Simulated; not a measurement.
# Dy, RPBE: a self-consistent calculation at fixed positions

Program: an electronic-structure code (development build), plane waves with its own PAW datasets. The cell is a known structure type with other elements put in, at an estimated volume. It was generated, and needn't be a real material.

## Input

Lengths are in Å, energies in eV and positions fractional. Keys for the starting density, mixing and convergence are left out.

```yaml
crystal:
  lattice:
    - [-2.11237, 2.11237, 2.11237]
    - [2.11237, -2.11237, 2.11237]
    - [2.11237, 2.11237, -2.11237]
  atoms:
    - { symbol: Dy, position: [0.0, 0.0, 0.0] }
kpoints:
  mp_grid: { grid: [6, 6, 6], shift: [0.5, 0.5, 0.5] }
magnetization:
  spin_polarized: false
scf:
  occupations: { method: fermi_dirac, width: 0.0117 }
  lower_state_search: "off"
hamiltonian:
  pseudopotentials: { kind: paw }
  xc: rpbe
basis:
  ecutwfc: 420
```

## Result

- Free energy: -10612.6124 eV per cell, -10612.6124 eV per atom (its zero depends on the PAW datasets)
- Energy extrapolated to zero smearing: -10612.5948 eV per cell
- Valence electrons: 20
- k-points at the start of the run: 14
- Spin: not polarised

Electrons near each atom are the smooth valence density's integral over a sphere (radii in Å: Dy 1.40). The spheres may overlap, only waves up to 11 Å⁻¹ are summed, and the values aren't ionic charges.

| Atom | Electrons |
|---|---|
| Dy 1 | 17.85 |

Long-wave Fourier components of the smooth valence density, as its integral over the cell times exp(-iG·r), in electrons:

| h k l | d, Å | Re | Im |
|---|---|---|---|
| 0 0 1 | 2.987 | 12.6 | 0.00 |
| 0 1 0 | 2.987 | 12.6 | 0.00 |
| 0 1 -1 | 2.987 | 12.6 | 0.00 |
| 1 0 0 | 2.987 | 12.6 | 0.00 |
| 1 0 -1 | 2.987 | 12.6 | 0.00 |
| 1 -1 0 | 2.987 | 12.6 | 0.00 |
| 1 1 -1 | 2.112 | 9.42 | 0.00 |
| 1 -1 1 | 2.112 | 9.42 | 0.00 |
| 1 -1 -1 | 2.112 | 9.42 | 0.00 |
| 0 1 1 | 1.725 | 7.12 | 0.00 |
| 0 1 -2 | 1.725 | 7.12 | 0.00 |
| 1 0 1 | 1.725 | 7.12 | 0.00 |
| 1 0 -2 | 1.725 | 7.12 | 0.00 |
| 1 -2 0 | 1.725 | 7.12 | 0.00 |

A later search on this cell and these settings reached a state 76 meV per atom lower, so the state above isn't the ground state.
